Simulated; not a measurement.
# La2Nb2F8, r2SCAN: a self-consistent calculation at fixed positions

Program: an electronic-structure code (development build), plane waves with its own PAW datasets. The cell is a known structure type with other elements put in, at an estimated volume. It was generated, and needn't be a real material.

## Input

Lengths are in Å, energies in eV and positions fractional. Keys for the starting density, mixing and convergence are left out.

```yaml
crystal:
  lattice:
    - [3.83142146, 6.01722439, 0.0]
    - [3.83142146, -6.01722439, 0.0]
    - [3.54027976, 0.0, -4.14072493]
  atoms:
    - { symbol: La, position: [0.62963, 0.37037, 0.75] }
    - { symbol: La, position: [0.37037, 0.62963, 0.25] }
    - { symbol: Nb, position: [0.10286, 0.89714, 0.75] }
    - { symbol: Nb, position: [0.89714, 0.10286, 0.25] }
    - { symbol: F, position: [0.7304, 0.7966, 0.6891] }
    - { symbol: F, position: [0.2034, 0.2696, 0.8109] }
    - { symbol: F, position: [0.2696, 0.2034, 0.3109] }
    - { symbol: F, position: [0.7966, 0.7304, 0.1891] }
    - { symbol: F, position: [0.3534, 0.9434, 0.8417] }
    - { symbol: F, position: [0.0566, 0.6466, 0.6583] }
    - { symbol: F, position: [0.6466, 0.0566, 0.1583] }
    - { symbol: F, position: [0.9434, 0.3534, 0.3417] }
kpoints:
  mp_grid: { grid: [4, 4, 4], shift: [0.0, 0.0, 0.0] }
magnetization:
  spin_polarized: false
scf:
  occupations: { method: fermi_dirac }
  lower_state_search: "off"
hamiltonian:
  pseudopotentials: { kind: paw }
  xc: r2scan
basis:
  ecutwfc: 500
```

## Result

- Free energy: -28141.4253 eV per cell, -2345.1188 eV per atom (its zero depends on the PAW datasets)
- Energy extrapolated to zero smearing: -28141.2396 eV per cell
- Valence electrons: 104
- k-points at the start of the run: 24
- Spin: not polarised

Electrons near each atom are the smooth valence density's integral over a sphere (radii in Å: La 1.40, Nb 1.40, F 0.96). The spheres may overlap, only waves up to 11 Å⁻¹ are summed, and the values aren't ionic charges.

| Atom | Electrons |
|---|---|
| La 1 | 8.16 |
| La 2 | 8.16 |
| Nb 3 | 11.81 |
| Nb 4 | 11.81 |
| F 5 | 6.78 |
| F 6 | 6.78 |
| F 7 | 6.78 |
| F 8 | 6.78 |
| F 9 | 6.80 |
| F 10 | 6.80 |
| F 11 | 6.80 |
| F 12 | 6.80 |

Long-wave Fourier components of the smooth valence density, as its integral over the cell times exp(-iG·r), in electrons:

| h k l | d, Å | Re | Im |
|---|---|---|---|
| 1 -1 0 | 6.017 | 6.93 | 0.00 |
| 0 1 0 | 5.243 | 12.4 | 0.00 |
| 1 0 0 | 5.243 | 12.4 | 0.00 |
| 0 1 1 | 4.950 | -4.70 | 0.00 |
| 1 0 1 | 4.950 | 4.70 | 0.00 |
| 1 -1 1 | 3.411 | 26.3 | 0.00 |
| 1 -1 -1 | 3.411 | -26.3 | 0.00 |
| 1 -2 0 | 3.304 | -6.70 | 0.00 |
| 2 -1 0 | 3.304 | -6.70 | 0.00 |
| 1 -2 -1 | 3.227 | -10.9 | 0.00 |
| 2 -1 1 | 3.227 | 10.9 | 0.00 |
| 0 2 1 | 3.226 | -22.4 | 0.00 |
| 2 0 1 | 3.226 | 22.4 | 0.00 |
| 2 -2 0 | 3.009 | 4.25 | 0.00 |

This state isn't known to be the ground state.
